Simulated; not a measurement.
# InPd2Dy, PBE: a self-consistent calculation at fixed positions

Program: an electronic-structure code (development build), plane waves with its own PAW datasets. The cell is a crystal's, with a point defect. It was generated, and needn't be a real material.

## Input

Lengths are in Å, energies in eV and positions fractional. Keys for the starting density, mixing and convergence are left out.

```yaml
crystal:
  lattice:
    - [-0.053318, 3.447488, 3.460536]
    - [3.386987, -0.022036, 3.429254]
    - [3.364127, 3.393345, 0.000824]
  atoms:
    - { symbol: In, position: [0.259521, 0.245693, 0.289423] }
    - { symbol: Pd, position: [0.747251, 0.722996, 0.76475] }
    - { symbol: Pd, position: [0.010698, 0.9919, 0.991185] }
    - { symbol: Dy, position: [0.48528, 0.514084, 0.481785] }
kpoints:
  mp_grid: { grid: [5, 5, 5], shift: [0.0, 0.0, 0.0] }
magnetization:
  spin_polarized: true
scf:
  occupations: { method: tetrahedron }
hamiltonian:
  pseudopotentials: { kind: paw }
  xc: pbe
basis:
  ecutwfc: 420
```

## Result

- Free energy: -30150.5347 eV per cell, -7537.6337 eV per atom (its zero depends on the PAW datasets)
- Valence electrons: 69
- k-points at the start of the run: 63
- Spin: collinear
- Total spin moment of the cell: about 4.8 μB

Electrons near each atom are the smooth valence density's integral over a sphere (radii in Å: In 1.40, Pd 1.40, Dy 1.40). The spheres may overlap, only waves up to 11 Å⁻¹ are summed, and the values aren't ionic charges. The spin moments are the program's own, from other spheres that don't overlap.

| Atom | Electrons | Spin moment, μB |
|---|---|---|
| In 1 | 11.61 | 0.01 |
| Pd 2 | 17.24 | 0.02 |
| Pd 3 | 17.18 | 0.01 |
| Dy 4 | 17.93 | 4.64 |

Long-wave Fourier components of the smooth valence density, as the integral over the cell of the density times exp(-iG·r), in electrons:

| h k l | d, Å | Re | Im |
|---|---|---|---|
| 1 0 0 | 4.009 | -1.72 | 2.37 |
| 0 1 0 | 3.961 | -3.00 | 6.51 |
| 1 1 1 | 3.927 | 3.05 | -6.19 |
| 0 0 1 | 3.926 | -1.82 | 3.96 |
| 1 1 0 | 3.444 | 5.55 | -2.28 |
| 1 0 1 | 3.431 | 5.45 | 6.22 |
| 0 1 1 | 3.401 | 5.45 | 2.57 |
| 1 -1 0 | 2.443 | 35.6 | -1.20 |
| 2 1 1 | 2.442 | 35.2 | 0.98 |
| 1 0 -1 | 2.431 | 35.5 | 0.78 |
| 0 1 -1 | 2.420 | 34.8 | 1.92 |
| 1 2 1 | 2.410 | 34.8 | 2.12 |
| 1 1 2 | 2.389 | 33.9 | 0.30 |
| 2 1 0 | 2.088 | 0.87 | -4.24 |

This state isn't known to be the ground state. An open f shell has many self-consistent states, and a run often ends in a higher one.
